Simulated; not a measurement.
# La2Co2InC, PBE: a self-consistent calculation at fixed positions

Program: an electronic-structure code (development build), plane waves with its own PAW datasets. The cell is a known structure type with other elements put in, at an estimated volume. It was generated, and needn't be a real material.

## Input

Lengths are in Å, energies in eV and positions fractional. Keys for the starting density, mixing and convergence are left out.

```yaml
crystal:
  lattice:
    - [-2.138978, 3.126647, 4.647462]
    - [4.277956, 0.0, 0.0]
    - [2.138978, 3.126647, -4.647462]
  atoms:
    - { symbol: La, position: [0.18923, 0.68923, 0.81077] }
    - { symbol: La, position: [0.81077, 0.31077, 0.18923] }
    - { symbol: Co, position: [0.29332, 0.0, 0.29332] }
    - { symbol: Co, position: [0.70668, 0.0, 0.70668] }
    - { symbol: In, position: [0.5, 0.5, 0.5] }
    - { symbol: C, position: [0.0, 0.0, 0.0] }
kpoints:
  mp_grid: { grid: [4, 5, 4], shift: [0.0, 0.5, 0.0] }
magnetization:
  spin_polarized: false
scf:
  occupations: { method: fermi_dirac }
  lower_state_search: "off"
hamiltonian:
  pseudopotentials: { kind: paw }
  xc: pbe
basis:
  ecutwfc: 420
```

## Result

- Free energy: -28602.8154 eV per cell, -4767.1359 eV per atom (its zero depends on the PAW datasets)
- Energy extrapolated to zero smearing: -28602.7372 eV per cell
- Valence electrons: 73
- k-points at the start of the run: 27
- Spin: not polarised

Electrons near each atom are the smooth valence density's integral over a sphere (radii in Å: La 1.40, Co 1.39, In 1.40, C 1.06). The spheres may overlap, only waves up to 11 Å⁻¹ are summed, and the values aren't ionic charges.

| Atom | Electrons |
|---|---|
| La 1 | 8.19 |
| La 2 | 8.19 |
| Co 3 | 17.06 |
| Co 4 | 17.06 |
| In 5 | 11.81 |
| C 6 | 3.81 |

Long-wave Fourier components of the smooth valence density, as its integral over the cell times exp(-iG·r), in electrons:

| h k l | d, Å | Re | Im |
|---|---|---|---|
| 0 0 1 | 5.188 | -9.83 | 0.00 |
| 1 0 0 | 5.188 | -9.83 | 0.00 |
| 1 0 -1 | 4.647 | 33.3 | 0.00 |
| 0 1 0 | 3.886 | 17.7 | 0.00 |
| 1 -1 -1 | 3.886 | 17.7 | 0.00 |
| 0 1 1 | 3.531 | -6.18 | 0.00 |
| 1 -1 0 | 3.531 | -6.18 | 0.00 |
| 1 0 1 | 3.127 | -3.18 | 0.00 |
| 0 1 -1 | 2.812 | 7.93 | 0.00 |
| 1 1 0 | 2.812 | 7.93 | 0.00 |
| 1 -1 -2 | 2.812 | 7.93 | 0.00 |
| 2 -1 -1 | 2.812 | 7.93 | 0.00 |
| 1 0 -2 | 2.776 | -17.7 | 0.00 |
| 2 0 -1 | 2.776 | -17.7 | 0.00 |

This state isn't known to be the ground state.
